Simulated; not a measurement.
# ZrB2, PBE: a self-consistent calculation at fixed positions

Program: an electronic-structure code (development build), plane waves with its own PAW datasets. The cell is a known structure type with other elements put in, then strained and with its atoms displaced. It was generated, and needn't be a real material.

## Input

Lengths are in Å, energies in eV and positions fractional. Keys for the starting density, mixing and convergence are left out.

```yaml
crystal:
  lattice:
    - [1.45682, 2.524227, 0.001082]
    - [-1.459898, 2.526005, -0.003274]
    - [0.005399, -0.001569, 3.61063]
  atoms:
    - { symbol: Zr, position: [0.985525, 0.994152, 0.993653] }
    - { symbol: B, position: [0.334924, 0.345928, 0.495503] }
    - { symbol: B, position: [0.648896, 0.641992, 0.513154] }
kpoints:
  mp_grid: { grid: [7, 7, 5], shift: [0.5, 0.5, 0.5] }
magnetization:
  spin_polarized: false
scf:
  occupations: { method: fermi_dirac }
  lower_state_search: "off"
hamiltonian:
  pseudopotentials: { kind: paw }
  xc: pbe
basis:
  ecutwfc: 420
```

## Result

- Free energy: -4497.5803 eV per cell, -1499.1934 eV per atom (its zero depends on the PAW datasets)
- Energy extrapolated to zero smearing: -4497.5766 eV per cell
- Valence electrons: 18
- k-points at the start of the run: 123
- Spin: not polarised

Electrons near each atom are the smooth valence density's integral over a sphere (radii in Å: Zr 1.40, B 1.15). The spheres may overlap, only waves up to 11 Å⁻¹ are summed, and the values aren't ionic charges.

| Atom | Electrons |
|---|---|
| Zr 1 | 10.74 |
| B 2 | 3.72 |
| B 3 | 3.73 |

Long-wave Fourier components of the smooth valence density, as its integral over the cell times exp(-iG·r), in electrons:

| h k l | d, Å | Re | Im |
|---|---|---|---|
| 0 0 1 | 3.611 | 3.62 | 0.40 |
| 0 1 0 | 2.527 | 3.39 | 0.12 |
| 1 1 0 | 2.525 | 3.97 | 0.54 |
| 1 0 0 | 2.524 | 3.48 | 0.37 |
| 0 1 -1 | 2.073 | 4.27 | 0.05 |
| 1 0 1 | 2.071 | 4.02 | 0.45 |
| 1 1 -1 | 2.070 | 3.68 | 0.34 |
| 1 1 1 | 2.068 | 3.79 | 0.58 |
| 0 1 1 | 2.067 | 4.10 | 0.26 |
| 1 0 -1 | 2.067 | 4.16 | 0.24 |
| 0 0 2 | 1.805 | 3.22 | 0.15 |
| 0 1 -2 | 1.471 | 1.22 | -0.07 |
| 1 0 2 | 1.470 | 1.23 | 0.23 |
| 1 1 -2 | 1.469 | 1.33 | 0.07 |

This state isn't known to be the ground state.
